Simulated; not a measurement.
# K4HgP2, PBEsol: a self-consistent calculation at fixed positions

Program: an electronic-structure code (development build), plane waves with its own PAW datasets. The cell matches entry 7222949 of the Crystallography Open Database, at 1.000 times its volume per atom.

## Input

Lengths are in Å, energies in eV and positions fractional. Keys for the starting density, mixing and convergence are left out.

```yaml
crystal:
  lattice:
    - [2.835704, 4.911583, 0.0]
    - [-2.835704, 4.911583, 0.0]
    - [0.0, -3.274385, 8.992976]
  atoms:
    - { symbol: K, position: [0.3891, 0.3891, 0.1673] }
    - { symbol: K, position: [0.6109, 0.6109, 0.8327] }
    - { symbol: Hg, position: [0.0, 0.0, 0.0] }
    - { symbol: P, position: [0.0883, 0.0883, 0.2649] }
    - { symbol: P, position: [0.9117, 0.9117, 0.7351] }
    - { symbol: K, position: [0.208, 0.208, 0.624] }
    - { symbol: K, position: [0.792, 0.792, 0.376] }
kpoints:
  mp_grid: { grid: [4, 4, 2], shift: [0.0, 0.0, 0.0] }
magnetization:
  spin_polarized: false
scf:
  occupations: { method: fermi_dirac, width: 0.0965 }
  lower_state_search: "off"
hamiltonian:
  pseudopotentials: { kind: paw }
  xc: pbesol
basis:
  ecutwfc: 420
```

## Result

- Free energy: -21214.8248 eV per cell, -3030.6893 eV per atom (its zero depends on the PAW datasets)
- Energy extrapolated to zero smearing: -21214.8237 eV per cell
- Valence electrons: 66
- k-points at the start of the run: 14
- Spin: not polarised

Electrons near each atom are the smooth valence density's integral over a sphere (radii in Å: K 1.40, Hg 1.40, P 1.39). The spheres may overlap, only waves up to 11 Å⁻¹ are summed, and the values aren't ionic charges.

| Atom | Electrons |
|---|---|
| K 1 | 7.83 |
| K 2 | 7.83 |
| Hg 3 | 18.76 |
| P 4 | 4.39 |
| P 5 | 4.39 |
| K 6 | 7.84 |
| K 7 | 7.84 |

Long-wave Fourier components of the smooth valence density, as its integral over the cell times exp(-iG·r), in electrons:

| h k l | d, Å | Re | Im |
|---|---|---|---|
| 0 0 1 | 8.993 | 14.4 | 0.00 |
| 1 0 0 | 4.832 | 15.7 | 0.00 |
| 0 1 0 | 4.832 | 15.7 | 0.00 |
| 1 1 -1 | 4.832 | 15.7 | 0.00 |
| 1 0 -1 | 4.615 | 10.0 | 0.00 |
| 0 1 -1 | 4.615 | 10.0 | 0.00 |
| 1 1 0 | 4.615 | 10.0 | 0.00 |
| 0 0 2 | 4.497 | 2.43 | 0.00 |
| 1 0 1 | 3.970 | 5.93 | 0.00 |
| 1 1 -2 | 3.970 | 5.93 | 0.00 |
| 0 1 1 | 3.970 | 5.93 | 0.00 |
| 0 1 -2 | 3.632 | 31.9 | 0.00 |
| 1 0 -2 | 3.632 | 31.9 | 0.00 |
| 1 1 1 | 3.632 | 31.9 | 0.00 |

This state isn't known to be the ground state.
